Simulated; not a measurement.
# Zn2Ti, PBE +U with spin-orbit coupling: a self-consistent calculation at fixed positions

Program: an electronic-structure code (development build), plane waves with its own PAW datasets. The cell is a known structure type with other elements put in, then strained and with its atoms displaced. It was generated, and needn't be a real material.

## Input

Lengths are in Å, energies in eV and positions fractional. Keys for the starting density, mixing and convergence are left out.

```yaml
crystal:
  lattice:
    - [2.032425, 3.705802, -0.018074]
    - [-2.188302, 3.795798, 0.032611]
    - [-0.029888, 0.004949, 2.445782]
  atoms:
    - { symbol: Zn, position: [0.372424, 0.324741, 0.477573] }
    - { symbol: Zn, position: [0.634354, 0.66477, 0.465782] }
    - { symbol: Ti, position: [0.991471, 0.977429, 0.858582], spin: 1, spin_axis: [-0.01222, 0.00202, 0.99992] }
kpoints:
  mp_grid: { grid: [5, 5, 7], shift: [0.0, 0.0, 0.0] }
magnetization:
  noncollinear: true
  spin_orbit: true
scf:
  occupations: { method: fermi_dirac, width: 0.0266 }
hamiltonian:
  pseudopotentials: { kind: paw_fr }
  xc: pbe
  hubbard:
    projectors: all-electron-ortho-atomic
    sites: [{ species: Ti, l: d, u_eff: 1.37 }]
basis:
  ecutwfc: 420
```

## Result

- Free energy: -9135.5570 eV per cell, -3045.1857 eV per atom (its zero depends on the PAW datasets)
- Energy extrapolated to zero smearing: -9135.5537 eV per cell
- Valence electrons: 36
- k-points at the start of the run: 175
- Spin: spinor wavefunctions
- Total spin moment of the cell: about (0.0, 0.0, 0.0) μB

Electrons near each atom are the smooth valence density's integral over a sphere (radii in Å: Zn 1.40, Ti 1.40). The spheres may overlap, only waves up to 11 Å⁻¹ are summed, and the values aren't ionic charges. The spin moments are the program's own, under a smooth weight round each atom that overlaps its neighbours', so an atom can show some of a neighbour's spin and they needn't add up to the total.

| Atom | Electrons | Spin moment (x, y, z), μB |
|---|---|---|
| Zn 1 | 11.95 | 0.00, 0.00, 0.00 |
| Zn 2 | 11.91 | 0.00, 0.00, 0.00 |
| Ti 3 | 11.33 | 0.00, 0.00, -0.01 |

Eigenvalues of the Hubbard occupation matrices (spin and orbital together):

- Ti 3 3d: 0.23 0.23 0.30 0.31 0.36 0.37 0.40 0.40 0.43 0.44

Long-wave Fourier components of the smooth valence density, as its integral over the cell times exp(-iG·r), in electrons:

| h k l | d, Å | Re | Im |
|---|---|---|---|
| 1 1 0 | 3.748 | 2.52 | 1.62 |
| 0 1 0 | 3.743 | -0.56 | 0.93 |
| 1 0 0 | 3.611 | -4.24 | 0.73 |
| 0 0 1 | 2.445 | -10.9 | 2.00 |
| 1 2 0 | 2.191 | 18.6 | 2.43 |
| 2 1 0 | 2.111 | 17.1 | 1.17 |
| 1 -1 0 | 2.108 | 17.9 | -1.16 |
| 0 1 1 | 2.069 | 9.06 | 5.61 |
| 1 1 1 | 2.051 | 5.79 | 4.98 |
| 1 1 -1 | 2.045 | 8.16 | -3.86 |
| 1 0 -1 | 2.043 | 11.5 | -5.24 |
| 0 1 -1 | 2.026 | 9.20 | -4.10 |
| 1 0 1 | 2.007 | 11.6 | 5.21 |
| 2 2 0 | 1.874 | -5.31 | 1.53 |

This state isn't known to be the ground state.
